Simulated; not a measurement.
# PdPtF6, PBE0: a self-consistent calculation at fixed positions

Program: an electronic-structure code (development build), plane waves with its own PAW datasets. The cell is strained, with displaced atoms. It was generated, and needn't be a real material.

## Input

Lengths are in Å, energies in eV and positions fractional. Keys for the starting density, mixing and convergence are left out.

```yaml
crystal:
  lattice:
    - [5.071629, -0.18792, -0.02642]
    - [-2.698558, 4.363829, -0.010505]
    - [0.083471, -2.872514, 4.679068]
  atoms:
    - { symbol: Pd, position: [0.999556, 0.993294, 0.976825] }
    - { symbol: Pt, position: [0.490802, 0.958461, 0.449864] }
    - { symbol: F, position: [0.280413, 0.183291, 0.73558] }
    - { symbol: F, position: [0.567032, 0.826494, 0.72645] }
    - { symbol: F, position: [0.948513, 0.538053, 0.768165] }
    - { symbol: F, position: [0.770693, 0.84882, 0.282399] }
    - { symbol: F, position: [0.437987, 0.158799, 0.285085] }
    - { symbol: F, position: [0.096397, 0.536358, 0.271833] }
kpoints:
  mp_grid: { grid: [3, 3, 2], shift: [0, 0, 0] }
magnetization:
  spin_polarized: false
scf:
  occupations: { method: fermi_dirac }
hamiltonian:
  pseudopotentials: { kind: paw }
  xc: pbe0
basis:
  ecutwfc: 420
```

## Result

The hybrid ran on the mesh above. Its free energy and density were then corrected to a 5×5×4 mesh, by adding the change that a PBE run showed between the two meshes.

- Free energy: -24337.1801 eV per cell, -3042.1475 eV per atom (its zero depends on the PAW datasets)
- Valence electrons: 78
- k-points at the start of the run: 10
- Spin: not polarised

Electrons near each atom are the smooth valence density's integral over a sphere (radii in Å: Pd 1.40, Pt 1.40, F 0.96). The spheres may overlap, only waves up to 11 Å⁻¹ are summed, and the values aren't ionic charges.

| Atom | Electrons |
|---|---|
| Pd 1 | 17.14 |
| Pt 2 | 17.94 |
| F 3 | 6.69 |
| F 4 | 6.74 |
| F 5 | 6.70 |
| F 6 | 6.76 |
| F 7 | 6.87 |
| F 8 | 6.87 |

Long-wave Fourier components of the smooth valence density, as the integral over the cell of the density times exp(-iG·r), in electrons:

| h k l | d, Å | Re | Im |
|---|---|---|---|
| 0 0 1 | 4.663 | -3.15 | -1.81 |
| 1 -1 0 | 4.290 | -0.94 | 0.57 |
| 0 1 -1 | 4.089 | -1.17 | 0.54 |
| 1 0 0 | 4.018 | -0.20 | -2.02 |
| 1 -1 1 | 3.779 | 24.2 | 3.13 |
| 1 0 -1 | 3.634 | 24.8 | -3.67 |
| 0 1 0 | 3.620 | 25.1 | 6.15 |
| 1 -1 -1 | 2.767 | 18.4 | -8.15 |
| 0 1 -2 | 2.719 | 19.1 | -6.88 |
| 1 0 1 | 2.671 | 22.2 | 4.16 |
| 1 -2 1 | 2.560 | 1.37 | -0.49 |
| 2 -1 0 | 2.530 | 4.98 | 0.02 |
| 1 1 -1 | 2.401 | 6.71 | 0.43 |
| 1 -1 2 | 2.372 | 5.07 | -1.56 |

This state isn't known to be the ground state.
